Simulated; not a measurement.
# CoO2Ca2Cl2, PBE with spin-orbit coupling: a self-consistent calculation at fixed positions

Program: an electronic-structure code (development build), plane waves with its own PAW datasets. The cell is a known structure type with other elements put in, at an estimated volume. It was generated, and needn't be a real material.

## Input

Lengths are in Å, energies in eV and positions fractional. Keys for the starting density, mixing and convergence are left out.

```yaml
crystal:
  lattice:
    - [0.0, 3.883924, 0.0]
    - [3.883924, 0.0, 0.0]
    - [1.941962, 1.941962, -7.522214]
  atoms:
    - { symbol: Co, position: [0.0, 0.0, 0.0], spin: 3, spin_axis: [0.24251, 0.24251, -0.93935] }
    - { symbol: O, position: [0.5, 0.0, 0.0] }
    - { symbol: O, position: [0.0, 0.5, 0.0] }
    - { symbol: Ca, position: [0.3957, 0.3957, 0.2086] }
    - { symbol: Ca, position: [0.6043, 0.6043, 0.7914] }
    - { symbol: Cl, position: [0.1826, 0.1826, 0.6348] }
    - { symbol: Cl, position: [0.8174, 0.8174, 0.3652] }
kpoints:
  mp_grid: { grid: [5, 5, 3], shift: [0.5, 0.5, 0.5] }
magnetization:
  noncollinear: true
  spin_orbit: true
scf:
  occupations: { method: fermi_dirac }
hamiltonian:
  pseudopotentials: { kind: paw_fr }
  xc: pbe
basis:
  ecutwfc: 420
```

## Result

- Free energy: -12063.3720 eV per cell, -1723.3389 eV per atom (its zero depends on the PAW datasets)
- Energy extrapolated to zero smearing: -12063.3298 eV per cell
- Valence electrons: 63
- k-points at the start of the run: 24
- Spin: spinor wavefunctions
- Total spin moment of the cell: about (1.6, 1.6, -0.1) μB

Electrons near each atom are the smooth valence density's integral over a sphere (radii in Å: Co 1.39, O 0.95, Ca 1.40, Cl 1.28). The spheres may overlap, only waves up to 11 Å⁻¹ are summed, and the values aren't ionic charges. The spin moments are the program's own, under a smooth weight round each atom that overlaps its neighbours', so an atom can show some of a neighbour's spin and they needn't add up to the total.

| Atom | Electrons | Spin moment (x, y, z), μB |
|---|---|---|
| Co 1 | 17.10 | 1.36, 1.36, -0.04 |
| O 2 | 5.71 | 0.16, 0.16, -0.01 |
| O 3 | 5.71 | 0.16, 0.16, -0.01 |
| Ca 4 | 8.47 | 0.00, 0.00, 0.00 |
| Ca 5 | 8.47 | 0.00, 0.00, 0.00 |
| Cl 6 | 6.25 | 0.03, 0.03, 0.00 |
| Cl 7 | 6.25 | 0.03, 0.03, 0.00 |

Long-wave Fourier components of the smooth valence density, as its integral over the cell times exp(-iG·r), in electrons:

| h k l | d, Å | Re | Im |
|---|---|---|---|
| 0 0 1 | 7.522 | 23.8 | 0.00 |
| 0 0 2 | 3.761 | 11.4 | 0.00 |
| 0 1 0 | 3.761 | 7.03 | 0.00 |
| 0 1 1 | 3.761 | 7.03 | 0.00 |
| 1 0 0 | 3.761 | 7.03 | 0.00 |
| 1 0 1 | 3.761 | 7.03 | 0.00 |
| 0 1 -1 | 3.071 | 9.99 | 0.00 |
| 1 0 -1 | 3.071 | 9.99 | 0.00 |
| 0 1 2 | 3.071 | 9.99 | 0.00 |
| 1 0 2 | 3.071 | 9.99 | 0.00 |
| 1 1 1 | 2.746 | 20.0 | 0.00 |
| 1 -1 0 | 2.746 | 20.0 | 0.00 |
| 1 1 0 | 2.580 | 2.35 | 0.00 |
| 1 1 2 | 2.580 | 2.35 | 0.00 |

This state isn't known to be the ground state.
